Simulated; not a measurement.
# ReO6Sr2Zn, r2SCAN: a self-consistent calculation at fixed positions

Program: an electronic-structure code (development build), plane waves with its own PAW datasets. The cell is strained, with displaced atoms. It was generated, and needn't be a real material.

## Input

Lengths are in Å, energies in eV and positions fractional. Keys for the starting density, mixing and convergence are left out.

```yaml
crystal:
  lattice:
    - [0.026615, 5.471823, -0.040427]
    - [5.278781, 0.026615, 0.024845]
    - [2.634872, 2.778226, -3.835002]
  atoms:
    - { symbol: Re, position: [0.497873, 0.485445, 0.016548] }
    - { symbol: O, position: [0.260574, 0.266356, 0.479443] }
    - { symbol: O, position: [0.762462, 0.741311, 0.488696] }
    - { symbol: O, position: [0.237707, 0.301416, 0.985308] }
    - { symbol: O, position: [0.265806, 0.761005, 0.024549] }
    - { symbol: O, position: [0.783921, 0.737331, 0.996471] }
    - { symbol: O, position: [0.691267, 0.222838, 0.010821] }
    - { symbol: Sr, position: [0.750791, 0.252944, 0.504439] }
    - { symbol: Sr, position: [0.247447, 0.734385, 0.523408] }
    - { symbol: Zn, position: [0.02069, 0.999389, 0.9928] }
kpoints:
  mp_grid: { grid: [4, 4, 5], shift: [0.0, 0.5, 0.5] }
magnetization:
  spin_polarized: false
scf:
  occupations: { method: fermi_dirac }
  lower_state_search: "off"
hamiltonian:
  pseudopotentials: { kind: paw }
  xc: r2scan
basis:
  ecutwfc: 500
```

## Result

- Free energy: -24734.6645 eV per cell, -2473.4665 eV per atom (its zero depends on the PAW datasets)
- Energy extrapolated to zero smearing: -24734.5818 eV per cell
- Valence electrons: 83
- k-points at the start of the run: 40
- Spin: not polarised

Electrons near each atom are the smooth valence density's integral over a sphere (radii in Å: Re 1.40, O 0.95, Sr 1.40, Zn 1.40). The spheres may overlap, only waves up to 11 Å⁻¹ are summed, and the values aren't ionic charges.

| Atom | Electrons |
|---|---|
| Re 1 | 15.40 |
| O 2 | 5.93 |
| O 3 | 5.80 |
| O 4 | 5.88 |
| O 5 | 5.87 |
| O 6 | 5.81 |
| O 7 | 5.94 |
| Sr 8 | 8.12 |
| Sr 9 | 8.15 |
| Zn 10 | 12.68 |

Long-wave Fourier components of the smooth valence density, as its integral over the cell times exp(-iG·r), in electrons:

| h k l | d, Å | Re | Im |
|---|---|---|---|
| 1 0 1 | 4.483 | -1.68 | -0.12 |
| 1 0 0 | 4.420 | -1.69 | -1.83 |
| 0 1 0 | 4.365 | -3.29 | -0.43 |
| 0 1 1 | 4.326 | -0.37 | 0.67 |
| 0 0 1 | 3.827 | 17.5 | -1.12 |
| 1 1 1 | 3.818 | 16.7 | 1.82 |
| 1 -1 0 | 3.780 | 16.9 | -2.43 |
| 2 0 1 | 2.736 | 16.4 | -3.82 |
| 1 -1 1 | 2.713 | 14.1 | -2.34 |
| 1 1 2 | 2.708 | 13.9 | -2.61 |
| 1 1 0 | 2.698 | 14.2 | 3.97 |
| 1 -1 -1 | 2.666 | 14.3 | -1.23 |
| 0 2 1 | 2.639 | 15.3 | 2.86 |
| 2 1 2 | 2.330 | -4.65 | -0.91 |

This state isn't known to be the ground state.
